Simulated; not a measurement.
# Rb4Cu4O4, r2SCAN +U: a self-consistent calculation at fixed positions

Program: an electronic-structure code (development build), plane waves with its own PAW datasets. The cell matches entry 1527532 of the Crystallography Open Database, at 1.041 times its volume per atom.

## Input

Lengths are in Å, energies in eV and positions fractional. Keys for the starting density, mixing and convergence are left out.

```yaml
crystal:
  lattice:
    - [0.0, 0.0, 5.887576]
    - [4.843824, -4.843824, 2.943788]
    - [4.843824, 4.843824, -2.943788]
  atoms:
    - { symbol: Rb, position: [0.25, 0.18, 0.18] }
    - { symbol: Rb, position: [0.57, 0.18, 0.82] }
    - { symbol: Rb, position: [0.25, 0.82, 0.82] }
    - { symbol: Rb, position: [0.93, 0.82, 0.18] }
    - { symbol: Cu, position: [0.897, 0.203, 0.497] }
    - { symbol: Cu, position: [0.9, 0.497, 0.797] }
    - { symbol: Cu, position: [0.603, 0.797, 0.503] }
    - { symbol: Cu, position: [0.6, 0.503, 0.203] }
    - { symbol: O, position: [0.75, 0.18, 0.18] }
    - { symbol: O, position: [0.07, 0.18, 0.82] }
    - { symbol: O, position: [0.75, 0.82, 0.82] }
    - { symbol: O, position: [0.43, 0.82, 0.18] }
kpoints:
  mp_grid: { grid: [4, 3, 3], shift: [0.0, 0.0, 0.0] }
magnetization:
  spin_polarized: false
scf:
  occupations: { method: fermi_dirac, width: 0.041 }
  lower_state_search: "off"
hamiltonian:
  pseudopotentials: { kind: paw }
  xc: r2scan
  hubbard:
    projectors: all-electron-ortho-atomic
    sites: [{ species: Cu, l: d, u_eff: 4.65 }]
basis:
  ecutwfc: 500
```

## Result

- Free energy: -41905.6095 eV per cell, -3492.1341 eV per atom (its zero depends on the PAW datasets)
- Energy extrapolated to zero smearing: -41905.6095 eV per cell
- Valence electrons: 136
- k-points at the start of the run: 19
- Spin: not polarised

Electrons near each atom are the smooth valence density's integral over a sphere (radii in Å: Rb 1.40, Cu 1.40, O 0.95). The spheres may overlap, only waves up to 11 Å⁻¹ are summed, and the values aren't ionic charges.

| Atom | Electrons |
|---|---|
| Rb 1 | 7.54 |
| Rb 2 | 7.54 |
| Rb 3 | 7.54 |
| Rb 4 | 7.54 |
| Cu 5 | 18.14 |
| Cu 6 | 18.14 |
| Cu 7 | 18.14 |
| Cu 8 | 18.14 |
| O 9 | 5.53 |
| O 10 | 5.53 |
| O 11 | 5.53 |
| O 12 | 5.53 |

Eigenvalues of the Hubbard occupation matrices (for one spin):

- Cu 5 3d: 0.93 1.00 1.00 1.00 1.00
- Cu 6 3d: 0.93 1.00 1.00 1.00 1.00
- Cu 7 3d: 0.93 1.00 1.00 1.00 1.00
- Cu 8 3d: 0.93 1.00 1.00 1.00 1.00

Long-wave Fourier components of the smooth valence density, as the integral over the cell of the density times exp(-iG·r), in electrons:

| h k l | d, Å | Re | Im |
|---|---|---|---|
| 0 0 1 | 6.850 | -2.49 | 0.00 |
| 0 1 0 | 6.850 | -2.49 | 0.00 |
| 1 0 0 | 5.031 | 0.00 | 39.7 |
| 1 0 -1 | 5.031 | 0.00 | -39.7 |
| 1 1 0 | 5.031 | 0.00 | -39.7 |
| 1 1 -1 | 5.031 | 0.00 | 39.7 |
| 0 1 1 | 4.844 | -11.0 | 0.00 |
| 0 1 -1 | 4.844 | -11.0 | 0.00 |
| 1 0 1 | 3.490 | 0.00 | 10.0 |
| 1 0 -2 | 3.490 | 0.00 | -11.2 |
| 1 1 1 | 3.490 | 0.00 | -11.2 |
| 1 1 -2 | 3.490 | 0.00 | 10.0 |
| 1 2 0 | 3.490 | 0.00 | -10.0 |
| 1 2 -1 | 3.490 | 0.00 | 11.2 |

This state isn't known to be the ground state.
